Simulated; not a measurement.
# Nb6Pb2, a composed functional: a self-consistent calculation at fixed positions

Program: an electronic-structure code (development build), plane waves with its own PAW datasets. The cell is a crystal's, with a point defect. It was generated, and needn't be a real material.

## Input

Lengths are in Å, energies in eV and positions fractional. Keys for the starting density, mixing and convergence are left out.

```yaml
crystal:
  lattice:
    - [5.505172, -0.000955, -0.028456]
    - [-0.000955, 5.371698, -0.014274]
    - [-0.028456, -0.014274, 5.432312]
  atoms:
    - { symbol: Nb, position: [0.270827, 0.059294, 0.455756] }
    - { symbol: Nb, position: [0.447768, 0.772603, 0.963759] }
    - { symbol: Nb, position: [0.781161, 0.008062, 0.532089] }
    - { symbol: Nb, position: [0.568301, 0.313582, 0.029491] }
    - { symbol: Nb, position: [0.032307, 0.431685, 0.769332] }
    - { symbol: Pb, position: [0.078789, 0.527702, 0.346822] }
    - { symbol: Pb, position: [0.989554, 0.979837, 0.976985] }
    - { symbol: Nb, position: [0.494342, 0.530299, 0.545171] }
kpoints:
  mp_grid: { grid: [3, 4, 4], shift: [0.0, 0.0, 0.0] }
magnetization:
  spin_polarized: false
scf:
  occupations: { method: fermi_dirac }
  lower_state_search: "off"
hamiltonian:
  pseudopotentials: { kind: paw }
  xc: { exchange: r2scan, correlation: pbe }
basis:
  ecutwfc: 500
```

## Result

- Free energy: -51210.4973 eV per cell, -6401.3122 eV per atom (its zero depends on the PAW datasets)
- Energy extrapolated to zero smearing: -51210.3797 eV per cell
- Valence electrons: 106
- k-points at the start of the run: 26
- Spin: not polarised

Electrons near each atom are the smooth valence density's integral over a sphere (radii in Å: Nb 1.40, Pb 1.40). The spheres may overlap, only waves up to 11 Å⁻¹ are summed, and the values aren't ionic charges.

| Atom | Electrons |
|---|---|
| Nb 1 | 11.38 |
| Nb 2 | 11.42 |
| Nb 3 | 11.32 |
| Nb 4 | 11.30 |
| Nb 5 | 11.59 |
| Pb 6 | 12.55 |
| Pb 7 | 12.42 |
| Nb 8 | 11.54 |

Long-wave Fourier components of the smooth valence density, as the integral over the cell of the density times exp(-iG·r), in electrons:

| h k l | d, Å | Re | Im |
|---|---|---|---|
| 1 0 0 | 5.505 | 2.16 | -6.29 |
| 0 0 1 | 5.432 | -3.94 | 5.47 |
| 0 1 0 | 5.372 | -2.16 | -2.63 |
| 1 0 -1 | 3.887 | 2.37 | 3.27 |
| 1 0 1 | 3.847 | -7.03 | 4.84 |
| 1 -1 0 | 3.845 | 1.06 | 8.70 |
| 1 1 0 | 3.844 | 7.84 | 2.45 |
| 0 1 -1 | 3.830 | 3.23 | 3.16 |
| 0 1 1 | 3.809 | 3.51 | 1.40 |
| 1 1 -1 | 3.154 | 6.66 | -5.31 |
| 1 -1 -1 | 3.144 | 7.41 | -6.63 |
| 1 -1 1 | 3.133 | -9.93 | -1.50 |
| 1 1 1 | 3.122 | 16.7 | -1.36 |
| 2 0 0 | 2.752 | 19.7 | -3.67 |

This state isn't known to be the ground state.
